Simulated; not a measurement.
# Nb6C5, PBE: a self-consistent calculation at fixed positions

Program: an electronic-structure code (development build), plane waves with its own PAW datasets. The cell is strained, with displaced atoms. It was generated, and needn't be a real material.

## Input

Lengths are in Å, energies in eV and positions fractional. Keys for the starting density, mixing and convergence are left out.

```yaml
crystal:
  lattice:
    - [5.367239, -0.030761, -0.00452]
    - [2.710261, -4.731517, 0.014862]
    - [1.793237, 0.008386, -5.119135]
  atoms:
    - { symbol: Nb, position: [0.914013, 0.644172, 0.257099] }
    - { symbol: Nb, position: [0.412711, 0.662227, 0.757147] }
    - { symbol: Nb, position: [0.0945, 0.349893, 0.747076] }
    - { symbol: Nb, position: [0.570042, 0.349872, 0.245988] }
    - { symbol: C, position: [0.163626, 0.664526, 0.509405] }
    - { symbol: C, position: [0.878377, 0.319528, 0.489033] }
    - { symbol: C, position: [0.317856, 0.346781, 0.998232] }
    - { symbol: C, position: [0.690327, 0.622677, 0.991144] }
    - { symbol: Nb, position: [0.206785, 0.030002, 0.266635] }
    - { symbol: Nb, position: [0.755693, 0.01003, 0.755153] }
    - { symbol: C, position: [0.505306, 0.008745, 0.488151] }
kpoints:
  mp_grid: { grid: [4, 4, 4], shift: [0.5, 0.0, 0.0] }
magnetization:
  spin_polarized: false
scf:
  occupations: { method: fermi_dirac }
  lower_state_search: "off"
hamiltonian:
  pseudopotentials: { kind: paw }
  xc: pbe
basis:
  ecutwfc: 420
```

## Result

- Free energy: -28572.7791 eV per cell, -2597.5254 eV per atom (its zero depends on the PAW datasets)
- Energy extrapolated to zero smearing: -28572.7126 eV per cell
- Valence electrons: 98
- k-points at the start of the run: 32
- Spin: not polarised

Electrons near each atom are the smooth valence density's integral over a sphere (radii in Å: Nb 1.40, C 1.06). The spheres may overlap, only waves up to 11 Å⁻¹ are summed, and the values aren't ionic charges.

| Atom | Electrons |
|---|---|
| Nb 1 | 11.88 |
| Nb 2 | 11.67 |
| Nb 3 | 12.04 |
| Nb 4 | 11.82 |
| C 5 | 4.09 |
| C 6 | 4.29 |
| C 7 | 4.15 |
| C 8 | 4.08 |
| Nb 9 | 11.90 |
| Nb 10 | 11.57 |
| C 11 | 3.93 |

Long-wave Fourier components of the smooth valence density, as its integral over the cell times exp(-iG·r), in electrons:

| h k l | d, Å | Re | Im |
|---|---|---|---|
| 0 0 1 | 5.117 | -3.97 | -0.02 |
| 0 1 0 | 4.716 | -7.29 | -3.00 |
| 1 1 0 | 4.486 | -2.77 | 0.28 |
| 1 0 0 | 4.437 | 0.55 | -1.35 |
| 1 1 1 | 3.997 | -4.32 | 1.17 |
| 1 0 1 | 3.981 | -3.51 | -0.34 |
| 0 1 -1 | 3.481 | -2.35 | -0.51 |
| 0 1 1 | 3.455 | -6.12 | 0.61 |
| 1 1 -1 | 2.973 | 1.72 | 0.35 |
| 1 0 -1 | 2.951 | -3.95 | 2.40 |
| 1 2 0 | 2.687 | 0.28 | 1.14 |
| 1 -1 0 | 2.655 | 0.56 | 0.98 |
| 2 1 1 | 2.644 | -6.67 | 1.32 |
| 1 0 2 | 2.567 | -2.03 | 0.39 |

This state isn't known to be the ground state.
